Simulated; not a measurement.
# O16Y4Nb4, r2SCAN: a self-consistent calculation at fixed positions

Program: an electronic-structure code (development build), plane waves with its own PAW datasets. The cell is strained, with displaced atoms. It was generated, and needn't be a real material. It carries a charge of -1 e.

## Input

Lengths are in Å, energies in eV and positions fractional. Keys for the starting density, mixing and convergence are left out.

```yaml
crystal:
  lattice:
    - [3.695341, 5.386266, -0.152204]
    - [3.853467, -5.487932, -0.039507]
    - [0.564518, 0.073581, -7.606806]
  atoms:
    - { symbol: O, position: [0.630539, 0.55507, 0.318045] }
    - { symbol: O, position: [0.127821, 0.048818, 0.836371] }
    - { symbol: O, position: [0.224136, 0.149564, 0.423598] }
    - { symbol: O, position: [0.702526, 0.634441, 0.937872] }
    - { symbol: O, position: [0.870032, 0.953911, 0.169731] }
    - { symbol: O, position: [0.374708, 0.463884, 0.671558] }
    - { symbol: O, position: [0.276421, 0.366489, 0.084157] }
    - { symbol: O, position: [0.780513, 0.862862, 0.588376] }
    - { symbol: "Y", position: [0.00535, 0.756398, 0.372549] }
    - { symbol: "Y", position: [0.496605, 0.244947, 0.878986] }
    - { symbol: "Y", position: [0.503109, 0.754007, 0.129281] }
    - { symbol: "Y", position: [0.007836, 0.267834, 0.616663] }
    - { symbol: Nb, position: [0.510538, 0.234321, 0.381365] }
    - { symbol: Nb, position: [0.028968, 0.720238, 0.870263] }
    - { symbol: Nb, position: [0.986797, 0.254174, 0.120615] }
    - { symbol: Nb, position: [0.489778, 0.764505, 0.634392] }
    - { symbol: O, position: [0.92373, 0.368891, 0.351181] }
    - { symbol: O, position: [0.421418, 0.865098, 0.854267] }
    - { symbol: O, position: [0.379193, 0.810849, 0.392525] }
    - { symbol: O, position: [0.888982, 0.335686, 0.891247] }
    - { symbol: O, position: [0.571376, 0.144974, 0.159597] }
    - { symbol: O, position: [0.062207, 0.62924, 0.641363] }
    - { symbol: O, position: [0.120883, 0.669562, 0.108577] }
    - { symbol: O, position: [0.599526, 0.188268, 0.604462] }
kpoints:
  mp_grid: { grid: [3, 3, 3], shift: [0.0, 0.5, 0.5] }
magnetization:
  spin_polarized: false
scf:
  occupations: { method: fermi_dirac }
  lower_state_search: "off"
hamiltonian:
  pseudopotentials: { kind: paw }
  xc: r2scan
total_charge: -1
basis:
  ecutwfc: 500
```

## Result

- Free energy: -42816.6855 eV per cell, -1784.0286 eV per atom (its zero depends on the PAW datasets)
- Energy extrapolated to zero smearing: -42816.5649 eV per cell
- Valence electrons: 193
- k-points at the start of the run: 14
- Spin: not polarised

Electrons near each atom are the smooth valence density's integral over a sphere (radii in Å: O 0.95, Y 1.40, Nb 1.40). The spheres may overlap, only waves up to 11 Å⁻¹ are summed, and the values aren't ionic charges.

| Atom | Electrons |
|---|---|
| O 1 | 5.72 |
| O 2 | 5.69 |
| O 3 | 5.88 |
| O 4 | 5.72 |
| O 5 | 5.78 |
| O 6 | 5.78 |
| O 7 | 5.85 |
| O 8 | 5.83 |
| Y 9 | 8.84 |
| Y 10 | 8.83 |
| Y 11 | 8.95 |
| Y 12 | 8.85 |
| Nb 13 | 12.34 |
| Nb 14 | 11.65 |
| Nb 15 | 12.08 |
| Nb 16 | 12.17 |
| O 17 | 5.76 |
| O 18 | 5.81 |
| O 19 | 5.76 |
| O 20 | 5.77 |
| O 21 | 5.82 |
| O 22 | 5.83 |
| O 23 | 5.78 |
| O 24 | 5.82 |

Long-wave Fourier components of the smooth valence density, as the integral over the cell of the density times exp(-iG·r), in electrons:

| h k l | d, Å | Re | Im |
|---|---|---|---|
| 0 0 1 | 7.589 | 0.37 | -0.74 |
| 0 1 0 | 6.267 | -2.96 | 0.15 |
| 1 0 0 | 6.095 | -0.92 | -2.34 |
| 1 -1 0 | 5.435 | -10.4 | 0.62 |
| 0 1 1 | 5.009 | -11.8 | -0.27 |
| 1 0 1 | 4.984 | 15.1 | -0.15 |
| 0 1 -1 | 4.673 | 5.07 | 1.88 |
| 1 0 -1 | 4.550 | 3.38 | 0.16 |
| 1 -1 1 | 4.465 | 0.21 | -0.50 |
| 1 -1 -1 | 4.374 | 0.00 | 3.34 |
| 0 0 2 | 3.794 | -1.44 | -1.05 |
| 1 1 0 | 3.756 | -4.80 | -0.47 |
| 1 1 1 | 3.508 | 1.63 | -3.47 |
| 1 0 2 | 3.365 | 3.62 | -0.67 |

This state isn't known to be the ground state.
